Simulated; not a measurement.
# Zn5V4Fe2Se2, a composed functional: a self-consistent calculation at fixed positions

Program: an electronic-structure code (development build), plane waves with its own PAW datasets. The cell is a stack of two films. It was generated, and needn't be a real material.

## Input

Lengths are in Å, energies in eV and positions fractional. Keys for the starting density, mixing and convergence are left out.

```yaml
crystal:
  lattice:
    - [6.926008, -0.067844, -0.110428]
    - [0.868683, 3.394675, -0.036653]
    - [-0.153641, -0.062809, 9.514366]
  atoms:
    - { symbol: Zn, position: [0.372571, 0.34522, 0.109122] }
    - { symbol: Zn, position: [0.718584, 0.168556, 0.314234] }
    - { symbol: Zn, position: [0.061535, 0.982331, 0.102276] }
    - { symbol: Zn, position: [0.70881, 0.681761, 0.511346] }
    - { symbol: V, position: [0.064865, 0.476679, 0.317619] }
    - { symbol: V, position: [0.05187, 0.99669, 0.498633] }
    - { symbol: V, position: [0.362795, 0.333081, 0.50591] }
    - { symbol: V, position: [0.351688, 0.838149, 0.322468] }
    - { symbol: Zn, position: [0.719172, 0.6625, 0.109806] }
    - { symbol: Fe, position: [0.430269, 0.124179, 0.724765] }
    - { symbol: Fe, position: [0.03258, 0.277717, 0.874032] }
    - { symbol: Se, position: [0.68406, 0.470693, 0.754826] }
    - { symbol: Se, position: [0.164836, 0.722246, 0.693049] }
kpoints:
  mp_grid: { grid: [3, 5, 2], shift: [0.0, 0.0, 0.0] }
magnetization:
  spin_polarized: false
scf:
  occupations: { method: fermi_dirac, width: 0.0131 }
  lower_state_search: "off"
hamiltonian:
  pseudopotentials: { kind: paw }
  xc: { exchange: r2scan, correlation: pbe }
basis:
  ecutwfc: 500
```

## Result

- Free energy: -48212.2093 eV per cell, -3708.6315 eV per atom (its zero depends on the PAW datasets)
- Energy extrapolated to zero smearing: -48212.2068 eV per cell
- Valence electrons: 176
- k-points at the start of the run: 16
- Spin: not polarised

Electrons near each atom are the smooth valence density's integral over a sphere (radii in Å: Zn 1.40, V 1.40, Fe 1.40, Se 1.40). The spheres may overlap, only waves up to 11 Å⁻¹ are summed, and the values aren't ionic charges.

| Atom | Electrons |
|---|---|
| Zn 1 | 11.11 |
| Zn 2 | 11.37 |
| Zn 3 | 11.31 |
| Zn 4 | 11.34 |
| V 5 | 12.30 |
| V 6 | 12.56 |
| V 7 | 12.49 |
| V 8 | 12.30 |
| Zn 9 | 11.01 |
| Fe 10 | 15.81 |
| Fe 11 | 15.26 |
| Se 12 | 15.14 |
| Se 13 | 15.52 |

Long-wave Fourier components of the smooth valence density, as its integral over the cell times exp(-iG·r), in electrons:

| h k l | d, Å | Re | Im |
|---|---|---|---|
| 0 0 1 | 9.510 | -20.7 | 2.54 |
| 1 0 0 | 6.725 | 5.34 | -15.0 |
| 1 0 -1 | 5.564 | 5.91 | 9.84 |
| 1 0 1 | 5.420 | 11.6 | 2.26 |
| 0 0 2 | 4.755 | -19.3 | -6.35 |
| 1 0 -2 | 3.934 | 16.2 | -12.9 |
| 1 0 2 | 3.833 | 6.91 | 14.2 |
| 0 1 0 | 3.403 | -6.69 | -10.9 |
| 1 1 0 | 3.377 | -0.15 | -9.00 |
| 2 0 0 | 3.362 | -3.53 | -17.4 |
| 0 1 -1 | 3.218 | -10.7 | -4.26 |
| 1 1 -1 | 3.211 | -9.44 | -9.22 |
| 2 0 -1 | 3.198 | 0.29 | -8.63 |
| 0 1 1 | 3.190 | 3.39 | -16.3 |

This state isn't known to be the ground state.
